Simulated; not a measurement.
# Ca2F2Bi2S4, PBE: a self-consistent calculation at fixed positions

Program: an electronic-structure code (development build), plane waves with its own PAW datasets. The cell is a known structure type with other elements put in, then strained and with its atoms displaced. It was generated, and needn't be a real material.

## Input

Lengths are in Å, energies in eV and positions fractional. Keys for the starting density, mixing and convergence are left out.

```yaml
crystal:
  lattice:
    - [3.941914, -0.004826, -0.035744]
    - [-0.004826, 3.982851, -0.004449]
    - [-0.121052, -0.015067, 13.388261]
  atoms:
    - { symbol: Ca, position: [0.185078, 0.287686, 0.109284] }
    - { symbol: Ca, position: [0.784778, 0.734498, 0.895901] }
    - { symbol: F, position: [0.732896, 0.24203, 0.995477] }
    - { symbol: F, position: [0.343129, 0.786013, 0.007119] }
    - { symbol: Bi, position: [0.234453, 0.267952, 0.644016] }
    - { symbol: Bi, position: [0.646134, 0.745887, 0.354859] }
    - { symbol: S, position: [0.170533, 0.205434, 0.35748] }
    - { symbol: S, position: [0.724234, 0.751283, 0.610204] }
    - { symbol: S, position: [0.271667, 0.261703, 0.815931] }
    - { symbol: S, position: [0.738835, 0.736193, 0.185634] }
kpoints:
  mp_grid: { grid: [5, 5, 2], shift: [0.5, 0.5, 0.5] }
magnetization:
  spin_polarized: false
scf:
  occupations: { method: gaussian, width: 0.0142 }
  lower_state_search: "off"
hamiltonian:
  pseudopotentials: { kind: paw }
  xc: pbe
basis:
  ecutwfc: 420
```

## Result

- Free energy: -33662.2802 eV per cell, -3366.2280 eV per atom (its zero depends on the PAW datasets)
- Energy extrapolated to zero smearing: -33662.2802 eV per cell
- Valence electrons: 88
- k-points at the start of the run: 25
- Spin: not polarised

Electrons near each atom are the smooth valence density's integral over a sphere (radii in Å: Ca 1.40, F 0.96, Bi 1.40, S 1.32). The spheres may overlap, only waves up to 11 Å⁻¹ are summed, and the values aren't ionic charges.

| Atom | Electrons |
|---|---|
| Ca 1 | 8.40 |
| Ca 2 | 8.39 |
| F 3 | 6.71 |
| F 4 | 6.70 |
| Bi 5 | 12.82 |
| Bi 6 | 12.86 |
| S 7 | 5.33 |
| S 8 | 5.27 |
| S 9 | 5.49 |
| S 10 | 5.52 |

Long-wave Fourier components of the smooth valence density, as its integral over the cell times exp(-iG·r), in electrons:

| h k l | d, Å | Re | Im |
|---|---|---|---|
| 0 0 1 | 13.387 | 7.74 | -1.29 |
| 0 0 2 | 6.693 | 3.89 | -0.37 |
| 0 0 3 | 4.462 | 23.8 | 2.14 |
| 0 1 0 | 3.983 | -1.50 | 0.21 |
| 1 0 0 | 3.941 | -4.55 | -0.16 |
| 0 1 -1 | 3.820 | -9.36 | 0.30 |
| 0 1 1 | 3.815 | 9.11 | -1.37 |
| 1 0 -1 | 3.800 | -6.15 | -0.87 |
| 1 0 1 | 3.763 | 8.47 | 4.59 |
| 0 1 -2 | 3.426 | 18.9 | -1.02 |
| 1 0 -2 | 3.424 | 15.1 | 7.93 |
| 0 1 2 | 3.419 | -15.6 | 3.73 |
| 1 0 2 | 3.370 | -18.8 | -2.18 |
| 0 0 4 | 3.347 | -20.8 | -2.24 |

This state isn't known to be the ground state.
